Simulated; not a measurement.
# O2H, a composed functional: a self-consistent calculation at fixed positions

Program: an electronic-structure code (development build), plane waves with its own PAW datasets. The system is an isolated atom, molecule or cluster in a periodic box.

## Input

Lengths are in Å, energies in eV and positions fractional. Keys for the starting density, mixing and convergence are left out.

```yaml
crystal:
  lattice:
    - [11.087164, 0.0, 0.0]
    - [0.0, 10.354012, 0.0]
    - [0.0, 0.0, 10.443456]
  atoms:
    - { symbol: O, position: [0.430883895, 0.530337055, 0.459341739], spin: 1.0 }
    - { symbol: O, position: [0.497013945, 0.469662945, 0.540658261] }
    - { symbol: H, position: [0.569116105, 0.515191066, 0.540060578] }
kpoints:
  mp_grid: { grid: [1, 1, 1], shift: [0.0, 0.0, 0.0] }
magnetization:
  spin_polarized: true
scf:
  occupations: { method: fermi_dirac }
hamiltonian:
  pseudopotentials: { kind: paw }
  xc: { exchange: rpw86, correlation: pbe }
basis:
  ecutwfc: 420
```

## Result

- Free energy: -1157.2070 eV per cell, -385.7357 eV per atom (its zero depends on the PAW datasets)
- Energy extrapolated to zero smearing: -1157.2068 eV per cell
- Valence electrons: 13
- k-points at the start of the run: 1
- Spin: collinear
- Total spin moment of the cell: about 1.0 μB

Electrons near each atom are the smooth valence density's integral over a sphere (radii in Å: O 0.95, H 0.66). The spheres may overlap, only waves up to 11 Å⁻¹ are summed, and the values aren't ionic charges. The spin moments are the program's own, from other spheres that don't overlap.

| Atom | Electrons | Spin moment, μB |
|---|---|---|
| O 1 | 5.76 | 0.40 |
| O 2 | 6.07 | 0.11 |
| H 3 | 1.17 | 0.00 |

Long-wave Fourier components of the smooth valence density, as its integral over the cell times exp(-iG·r), in electrons:

| h k l | d, Å | Re | Im |
|---|---|---|---|
| 1 0 0 | 11.087 | -12.0 | -2.38 |
| 0 0 1 | 10.444 | -12.2 | 0.15 |
| 0 1 0 | 10.354 | -12.4 | 0.06 |
| 1 0 1 | 7.602 | 10.6 | 1.94 |
| 1 0 -1 | 7.602 | 11.9 | 2.50 |
| 1 1 0 | 7.567 | 11.8 | 2.30 |
| 1 -1 0 | 7.567 | 11.0 | 2.21 |
| 0 1 1 | 7.353 | 12.1 | -0.20 |
| 0 1 -1 | 7.353 | 11.0 | 0.10 |
| 1 1 1 | 6.128 | -11.0 | -2.01 |
| 1 1 -1 | 6.128 | -11.2 | -2.31 |
| 1 -1 1 | 6.128 | -9.15 | -1.67 |
| 1 -1 -1 | 6.128 | -11.5 | -2.46 |
| 2 0 0 | 5.544 | 9.47 | 3.95 |

This state isn't known to be the ground state.
